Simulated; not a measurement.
# U3Si7Fe2, PBE: a self-consistent calculation at fixed positions

Program: an electronic-structure code (development build), plane waves with its own PAW datasets. The cell matches entry 1529537 of the Crystallography Open Database, at 1.024 times its volume per atom.

## Input

Lengths are in Å, energies in eV and positions fractional. Keys for the starting density, mixing and convergence are left out.

```yaml
crystal:
  lattice:
    - [4.051218, 0.0, 0.0]
    - [2.025609, -12.278114, 0.0]
    - [0.0, 0.0, -4.059281]
  atoms:
    - { symbol: U, position: [0.0, 0.0, 0.5] }
    - { symbol: Si, position: [0.2235, 0.553, 0.5] }
    - { symbol: Si, position: [0.7765, 0.447, 0.5] }
    - { symbol: Si, position: [0.5, 0.0, 0.0] }
    - { symbol: Si, position: [0.0873, 0.8254, 0.0] }
    - { symbol: Si, position: [0.9127, 0.1746, 0.0] }
    - { symbol: Fe, position: [0.1283, 0.7434, 0.5] }
    - { symbol: Fe, position: [0.8717, 0.2566, 0.5] }
    - { symbol: U, position: [0.31644, 0.36712, 0.0] }
    - { symbol: U, position: [0.68356, 0.63288, 0.0] }
    - { symbol: Si, position: [0.4138, 0.1724, 0.5] }
    - { symbol: Si, position: [0.5862, 0.8276, 0.5] }
kpoints:
  mp_grid: { grid: [5, 2, 5], shift: [0.0, 0.0, 0.0] }
magnetization:
  spin_polarized: false
scf:
  occupations: { method: fermi_dirac }
  lower_state_search: "off"
hamiltonian:
  pseudopotentials: { kind: paw }
  xc: pbe
basis:
  ecutwfc: 420
```

## Result

- Free energy: -55688.5001 eV per cell, -4640.7083 eV per atom (its zero depends on the PAW datasets)
- Energy extrapolated to zero smearing: -55688.1606 eV per cell
- Valence electrons: 102
- k-points at the start of the run: 18
- Spin: not polarised

Electrons near each atom are the smooth valence density's integral over a sphere (radii in Å: U 1.40, Si 1.40, Fe 1.40). The spheres may overlap, only waves up to 11 Å⁻¹ are summed, and the values aren't ionic charges.

| Atom | Electrons |
|---|---|
| U 1 | 11.06 |
| Si 2 | 3.68 |
| Si 3 | 3.68 |
| Si 4 | 3.40 |
| Si 5 | 3.61 |
| Si 6 | 3.61 |
| Fe 7 | 16.42 |
| Fe 8 | 16.42 |
| U 9 | 10.84 |
| U 10 | 10.84 |
| Si 11 | 3.61 |
| Si 12 | 3.61 |

Long-wave Fourier components of the smooth valence density, as the integral over the cell of the density times exp(-iG·r), in electrons:

| h k l | d, Å | Re | Im |
|---|---|---|---|
| 0 1 0 | 12.278 | -2.25 | 0.00 |
| 0 2 0 | 6.139 | -19.5 | 0.00 |
| 0 3 0 | 4.093 | 16.6 | 0.00 |
| 0 0 1 | 4.059 | -20.5 | 0.00 |
| 1 0 0 | 3.997 | 18.6 | 0.00 |
| 1 1 0 | 3.997 | 18.6 | 0.00 |
| 0 1 1 | 3.854 | -11.6 | 0.00 |
| 0 1 -1 | 3.854 | -11.6 | 0.00 |
| 1 2 0 | 3.631 | -1.67 | 0.00 |
| 1 -1 0 | 3.631 | -1.67 | 0.00 |
| 0 2 1 | 3.386 | 15.8 | 0.00 |
| 0 2 -1 | 3.386 | 15.8 | 0.00 |
| 1 3 0 | 3.125 | -18.6 | 0.00 |
| 1 -2 0 | 3.125 | -18.6 | 0.00 |

This state isn't known to be the ground state. Spin polarisation was switched off, and a magnetic state may lie much lower.
